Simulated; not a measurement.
# NaBiCs2Cl6, PBE: a self-consistent calculation at fixed positions

Program: an electronic-structure code (development build), plane waves with its own PAW datasets. The cell is strained, with displaced atoms. It was generated, and needn't be a real material.

## Input

Lengths are in Å, energies in eV and positions fractional. Keys for the starting density, mixing and convergence are left out.

```yaml
crystal:
  lattice:
    - [-0.044509, 5.670487, 5.56843]
    - [5.286531, -0.042448, 5.566369]
    - [5.288158, 5.670054, -0.044076]
  atoms:
    - { symbol: Na, position: [0.000926, 0.023799, 0.945611] }
    - { symbol: Bi, position: [0.496178, 0.511212, 0.516998] }
    - { symbol: Cs, position: [0.330508, 0.234921, 0.202054] }
    - { symbol: Cs, position: [0.719256, 0.728684, 0.788129] }
    - { symbol: Cl, position: [0.757281, 0.215987, 0.275629] }
    - { symbol: Cl, position: [0.278772, 0.716903, 0.284452] }
    - { symbol: Cl, position: [0.226703, 0.753566, 0.766013] }
    - { symbol: Cl, position: [0.716024, 0.254555, 0.769719] }
    - { symbol: Cl, position: [0.250063, 0.225063, 0.798234] }
    - { symbol: Cl, position: [0.73745, 0.696628, 0.279428] }
kpoints:
  mp_grid: { grid: [3, 3, 3], shift: [0.5, 0.5, 0.5] }
magnetization:
  spin_polarized: false
scf:
  occupations: { method: fermi_dirac }
  lower_state_search: "off"
hamiltonian:
  pseudopotentials: { kind: paw }
  xc: pbe
basis:
  ecutwfc: 420
```

## Result

- Free energy: -31716.8440 eV per cell, -3171.6844 eV per atom (its zero depends on the PAW datasets)
- Energy extrapolated to zero smearing: -31716.8440 eV per cell
- Valence electrons: 84
- k-points at the start of the run: 14
- Spin: not polarised

Electrons near each atom are the smooth valence density's integral over a sphere (radii in Å: Na 1.40, Bi 1.40, Cs 1.40, Cl 1.28). The spheres may overlap, only waves up to 11 Å⁻¹ are summed, and the values aren't ionic charges.

| Atom | Electrons |
|---|---|
| Na 1 | 8.36 |
| Bi 2 | 12.68 |
| Cs 3 | 6.68 |
| Cs 4 | 6.67 |
| Cl 5 | 6.19 |
| Cl 6 | 6.22 |
| Cl 7 | 6.25 |
| Cl 8 | 6.25 |
| Cl 9 | 6.21 |
| Cl 10 | 6.27 |

Long-wave Fourier components of the smooth valence density, as the integral over the cell of the density times exp(-iG·r), in electrons:

| h k l | d, Å | Re | Im |
|---|---|---|---|
| 1 0 0 | 6.397 | -10.6 | 0.30 |
| 0 0 1 | 6.394 | -1.35 | 4.18 |
| 0 1 0 | 6.391 | -5.69 | -0.88 |
| 1 1 1 | 6.327 | -6.91 | 3.17 |
| 1 0 1 | 5.691 | 18.8 | 1.62 |
| 1 1 0 | 5.589 | 20.1 | -1.62 |
| 0 1 1 | 5.309 | 18.8 | -2.77 |
| 0 1 -1 | 4.003 | 16.8 | -7.28 |
| 2 1 1 | 3.973 | 16.2 | -1.03 |
| 1 -1 0 | 3.898 | 16.1 | -1.18 |
| 1 1 2 | 3.867 | 15.0 | 2.75 |
| 1 0 -1 | 3.866 | 14.4 | -5.23 |
| 1 2 1 | 3.833 | 16.8 | -4.33 |
| 1 -1 1 | 3.415 | 1.86 | 2.40 |

This state isn't known to be the ground state.
